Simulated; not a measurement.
# Fe2O2Br2, a composed functional: a self-consistent calculation at fixed positions

Program: an electronic-structure code (development build), plane waves with its own PAW datasets. The cell is a known structure type with other elements put in, at an estimated volume. It was generated, and needn't be a real material.

## Input

Lengths are in Å, energies in eV and positions fractional. Keys for the starting density, mixing and convergence are left out.

```yaml
crystal:
  lattice:
    - [3.460895, 0.0, 0.0]
    - [0.0, 3.460895, 0.0]
    - [0.0, 0.0, 7.160168]
  atoms:
    - { symbol: Fe, position: [0.0, 0.5, 0.153] }
    - { symbol: Fe, position: [0.5, 0.0, 0.847] }
    - { symbol: O, position: [0.0, 0.0, 0.0] }
    - { symbol: O, position: [0.5, 0.5, 0.0] }
    - { symbol: Br, position: [0.0, 0.5, 0.65] }
    - { symbol: Br, position: [0.5, 0.0, 0.35] }
kpoints:
  mp_grid: { grid: [3, 3, 2], shift: [0, 0, 0] }
magnetization:
  spin_polarized: false
scf:
  occupations: { method: gaussian, width: 0.0267 }
hamiltonian:
  pseudopotentials: { kind: paw }
  xc:
    exchange: pbe
    correlation: pbe
    exx: { coeff: 0.454, omega: 0.232 }
basis:
  ecutwfc: 420
```

## Result

The hybrid ran on the mesh above. Its free energy and density were then corrected to a 5×5×3 mesh, by adding the change that a PBE run showed between the two meshes.

- Free energy: -15655.7019 eV per cell, -2609.2836 eV per atom (its zero depends on the PAW datasets)
- Valence electrons: 58
- k-points at the start of the run: 6
- Spin: not polarised

Electrons near each atom are the smooth valence density's integral over a sphere (radii in Å: Fe 1.40, O 0.95, Br 1.40). The spheres may overlap, only waves up to 11 Å⁻¹ are summed, and the values aren't ionic charges.

| Atom | Electrons |
|---|---|
| Fe 1 | 15.42 |
| Fe 2 | 15.42 |
| O 3 | 5.64 |
| O 4 | 5.64 |
| Br 5 | 6.16 |
| Br 6 | 6.16 |

Long-wave Fourier components of the smooth valence density, as its integral over the cell times exp(-iG·r), in electrons:

| h k l | d, Å | Re | Im |
|---|---|---|---|
| 0 0 1 | 7.160 | 21.3 | 0.00 |
| 0 0 2 | 3.580 | -0.92 | 0.00 |
| 0 1 1 | 3.116 | 0.00 | 13.7 |
| 0 1 -1 | 3.116 | 0.00 | -13.7 |
| 1 0 1 | 3.116 | 0.00 | -13.7 |
| 1 0 -1 | 3.116 | 0.00 | 13.7 |
| 0 1 2 | 2.488 | 0.00 | 22.4 |
| 0 1 -2 | 2.488 | 0.00 | -22.4 |
| 1 0 2 | 2.488 | 0.00 | -22.4 |
| 1 0 -2 | 2.488 | 0.00 | 22.4 |
| 1 1 0 | 2.447 | -15.6 | 0.00 |
| 1 -1 0 | 2.447 | -15.6 | 0.00 |
| 0 0 3 | 2.387 | -8.74 | 0.00 |
| 1 1 1 | 2.316 | -1.96 | 0.00 |

This state isn't known to be the ground state.
